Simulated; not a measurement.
# ZrZn3, a composed functional: a self-consistent calculation at fixed positions

Program: an electronic-structure code (development build), plane waves with its own PAW datasets. The cell is a known structure type with other elements put in, at an estimated volume, with no exact symmetry. It was generated, and needn't be a real material.

## Input

Lengths are in Å, energies in eV and positions fractional. Keys for the starting density, mixing and convergence are left out.

```yaml
crystal:
  lattice:
    - [-0.05680186, 3.21642393, 3.19148331]
    - [3.19303019, 0.00968563, 3.12499582]
    - [3.22749207, 3.18439732, -0.02477525]
  atoms:
    - { symbol: Zr, position: [0.938457, 0.9617, 0.012186] }
    - { symbol: Zn, position: [0.484658, 0.531304, 0.441662] }
    - { symbol: Zn, position: [0.267138, 0.199205, 0.232902] }
    - { symbol: Zn, position: [0.752423, 0.724423, 0.729207] }
kpoints:
  mp_grid: { grid: [5, 5, 5], shift: [0.5, 0.5, 0.5] }
magnetization:
  spin_polarized: false
scf:
  occupations: { method: cold, width: 0.2158 }
  lower_state_search: "off"
hamiltonian:
  pseudopotentials: { kind: paw }
  xc: { exchange: { b88: 0.12, rpbe: 0.88 }, correlation: lyp }
basis:
  ecutwfc: 420
```

## Result

- Free energy: -14165.0976 eV per cell, -3541.2744 eV per atom (its zero depends on the PAW datasets)
- Energy extrapolated to zero smearing: -14165.0982 eV per cell
- Valence electrons: 48
- k-points at the start of the run: 63
- Spin: not polarised

Electrons near each atom are the smooth valence density's integral over a sphere (radii in Å: Zr 1.40, Zn 1.40). The spheres may overlap, only waves up to 11 Å⁻¹ are summed, and the values aren't ionic charges.

| Atom | Electrons |
|---|---|
| Zr 1 | 10.17 |
| Zn 2 | 11.34 |
| Zn 3 | 11.53 |
| Zn 4 | 11.51 |

Long-wave Fourier components of the smooth valence density, as its integral over the cell times exp(-iG·r), in electrons:

| h k l | d, Å | Re | Im |
|---|---|---|---|
| 1 0 0 | 3.756 | -3.39 | 2.01 |
| 0 0 1 | 3.706 | -1.65 | -4.00 |
| 1 1 1 | 3.669 | -3.21 | 1.27 |
| 0 1 0 | 3.653 | -0.67 | 3.92 |
| 0 1 1 | 3.238 | -1.42 | -3.66 |
| 1 0 1 | 3.195 | -3.59 | 4.87 |
| 1 1 0 | 3.170 | -3.44 | -0.22 |
| 1 0 -1 | 2.298 | 24.4 | -2.67 |
| 1 -1 0 | 2.282 | 24.1 | -1.54 |
| 1 1 2 | 2.267 | 22.0 | 11.6 |
| 2 1 1 | 2.265 | 22.5 | 8.90 |
| 0 1 -1 | 2.236 | 23.3 | -0.85 |
| 1 2 1 | 2.233 | 21.5 | 10.3 |
| 1 -1 -1 | 1.968 | -1.92 | 0.52 |

This state isn't known to be the ground state.
